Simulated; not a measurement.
# RuW2, PBE: a self-consistent calculation at fixed positions

Program: an electronic-structure code (development build), plane waves with its own PAW datasets. The cell is a known structure type with other elements put in, at an estimated volume. It was generated, and needn't be a real material.

## Input

Lengths are in Å, energies in eV and positions fractional. Keys for the starting density, mixing and convergence are left out.

```yaml
crystal:
  lattice:
    - [0.0, 2.75392698, 2.75392698]
    - [2.75392698, 0.0, 2.75392698]
    - [2.75392698, 2.75392698, 0.0]
  atoms:
    - { symbol: Ru, position: [0.0, 0.0, 0.0], spin: 2, spin_axis: [1.0, 0.0, 0.0] }
    - { symbol: W, position: [0.25, 0.25, 0.25], spin: 1, spin_axis: [1.0, 0.0, 0.0] }
    - { symbol: W, position: [0.75, 0.75, 0.75], spin: 1, spin_axis: [1.0, 0.0, 0.0] }
kpoints:
  mp_grid: { grid: [6, 6, 6], shift: [0.0, 0.0, 0.0] }
magnetization:
  noncollinear: true
  spin_orbit: false
  spin_spiral: { q: [0.0, 0.0, 0.5] }
scf:
  occupations: { method: fermi_dirac }
hamiltonian:
  pseudopotentials: { kind: paw }
  xc: pbe
basis:
  ecutwfc: 420
```

## Result

- Free energy: -26642.6609 eV per cell, -8880.8870 eV per atom (its zero depends on the PAW datasets)
- Energy extrapolated to zero smearing: -26642.6191 eV per cell
- Valence electrons: 44
- k-points at the start of the run: 32
- Spin: spinor wavefunctions, with every site's spin moment under 0.01 μB

Electrons near each atom are the smooth valence density's integral over a sphere (radii in Å: Ru 1.40, W 1.40). The spheres may overlap, only waves up to 11 Å⁻¹ are summed, and the values aren't ionic charges.

| Atom | Electrons |
|---|---|
| Ru 1 | 16.80 |
| W 2 | 13.36 |
| W 3 | 13.36 |

Long-wave Fourier components of the smooth valence density, as its integral over the cell times exp(-iG·r), in electrons:

| h k l | d, Å | Re | Im |
|---|---|---|---|
| 0 0 1 | 3.180 | 10.2 | 0.00 |
| 0 1 0 | 3.180 | 10.2 | 0.00 |
| 1 0 0 | 3.180 | 10.2 | 0.00 |
| 1 1 1 | 3.180 | 10.2 | 0.00 |
| 0 1 1 | 2.754 | -4.42 | 0.00 |
| 1 0 1 | 2.754 | -4.42 | 0.00 |
| 1 1 0 | 2.754 | -4.42 | 0.00 |
| 0 1 -1 | 1.947 | 12.9 | 0.00 |
| 1 0 -1 | 1.947 | 12.9 | 0.00 |
| 1 1 2 | 1.947 | 12.9 | 0.00 |
| 1 2 1 | 1.947 | 12.9 | 0.00 |
| 1 -1 0 | 1.947 | 12.9 | 0.00 |
| 2 1 1 | 1.947 | 12.9 | 0.00 |
| 1 1 -1 | 1.661 | 3.86 | 0.00 |

This state isn't known to be the ground state.
